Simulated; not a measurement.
# As2Zn2CuO8, a composed functional: a self-consistent calculation at fixed positions

Program: an electronic-structure code (development build), plane waves with its own PAW datasets. The cell is strained, with displaced atoms. It was generated, and needn't be a real material.

## Input

Lengths are in Å, energies in eV and positions fractional. Keys for the starting density, mixing and convergence are left out.

```yaml
crystal:
  lattice:
    - [5.076411, 0.057693, -0.026428]
    - [0.455287, 6.53574, 0.082145]
    - [-2.03189, -1.642743, 4.674236]
  atoms:
    - { symbol: As, position: [0.871234, 0.274257, 0.122228] }
    - { symbol: As, position: [0.132604, 0.711881, 0.848667] }
    - { symbol: Zn, position: [0.218828, 0.180224, 0.7367] }
    - { symbol: Zn, position: [0.760897, 0.810229, 0.257146] }
    - { symbol: Cu, position: [0.503157, 0.505041, 0.487788] }
    - { symbol: O, position: [0.627299, 0.15567, 0.785733] }
    - { symbol: O, position: [0.373307, 0.839961, 0.198849] }
    - { symbol: O, position: [0.191439, 0.336479, 0.145737] }
    - { symbol: O, position: [0.81942, 0.655769, 0.879951] }
    - { symbol: O, position: [0.733474, 0.505119, 0.293418] }
    - { symbol: O, position: [0.282659, 0.500086, 0.718856] }
    - { symbol: O, position: [0.902983, 0.120982, 0.344555] }
    - { symbol: O, position: [0.086493, 0.871962, 0.65547] }
kpoints:
  mp_grid: { grid: [4, 3, 4], shift: [0.0, 0.5, 0.5] }
magnetization:
  spin_polarized: false
scf:
  occupations: { method: fermi_dirac, width: 0.056 }
  lower_state_search: "off"
hamiltonian:
  pseudopotentials: { kind: paw }
  xc: { exchange: { slater: 0.6, rpbe: 0.4 }, correlation: pbe }
basis:
  ecutwfc: 420
```

## Result

- Free energy: -27099.1451 eV per cell, -2084.5496 eV per atom (its zero depends on the PAW datasets)
- Energy extrapolated to zero smearing: -27099.1176 eV per cell
- Valence electrons: 121
- k-points at the start of the run: 24
- Spin: not polarised

Electrons near each atom are the smooth valence density's integral over a sphere (radii in Å: As 1.40, Zn 1.40, Cu 1.40, O 0.95). The spheres may overlap, only waves up to 11 Å⁻¹ are summed, and the values aren't ionic charges.

| Atom | Electrons |
|---|---|
| As 1 | 16.53 |
| As 2 | 16.95 |
| Zn 3 | 11.48 |
| Zn 4 | 11.74 |
| Cu 5 | 18.95 |
| O 6 | 5.69 |
| O 7 | 5.69 |
| O 8 | 5.79 |
| O 9 | 5.70 |
| O 10 | 5.77 |
| O 11 | 5.86 |
| O 12 | 5.73 |
| O 13 | 5.83 |

Long-wave Fourier components of the smooth valence density, as its integral over the cell times exp(-iG·r), in electrons:

| h k l | d, Å | Re | Im |
|---|---|---|---|
| 0 1 0 | 6.197 | -17.2 | 0.92 |
| 0 0 1 | 4.684 | -0.60 | -0.26 |
| 1 0 0 | 4.674 | 6.41 | 0.55 |
| 0 1 -1 | 4.478 | 12.5 | -1.97 |
| 1 0 -1 | 4.212 | -9.85 | -2.19 |
| 1 1 -1 | 3.950 | 5.98 | -1.38 |
| 1 -1 0 | 3.825 | 14.3 | 1.63 |
| 1 1 0 | 3.645 | 16.1 | -1.32 |
| 0 1 1 | 3.272 | 5.56 | -0.23 |
| 1 -1 -1 | 3.151 | -45.7 | 3.85 |
| 0 2 0 | 3.098 | -13.7 | -3.78 |
| 0 2 -1 | 3.068 | -55.4 | 1.02 |
| 1 2 -1 | 2.840 | 18.3 | -0.65 |
| 1 0 1 | 2.813 | 45.6 | 2.90 |

This state isn't known to be the ground state.
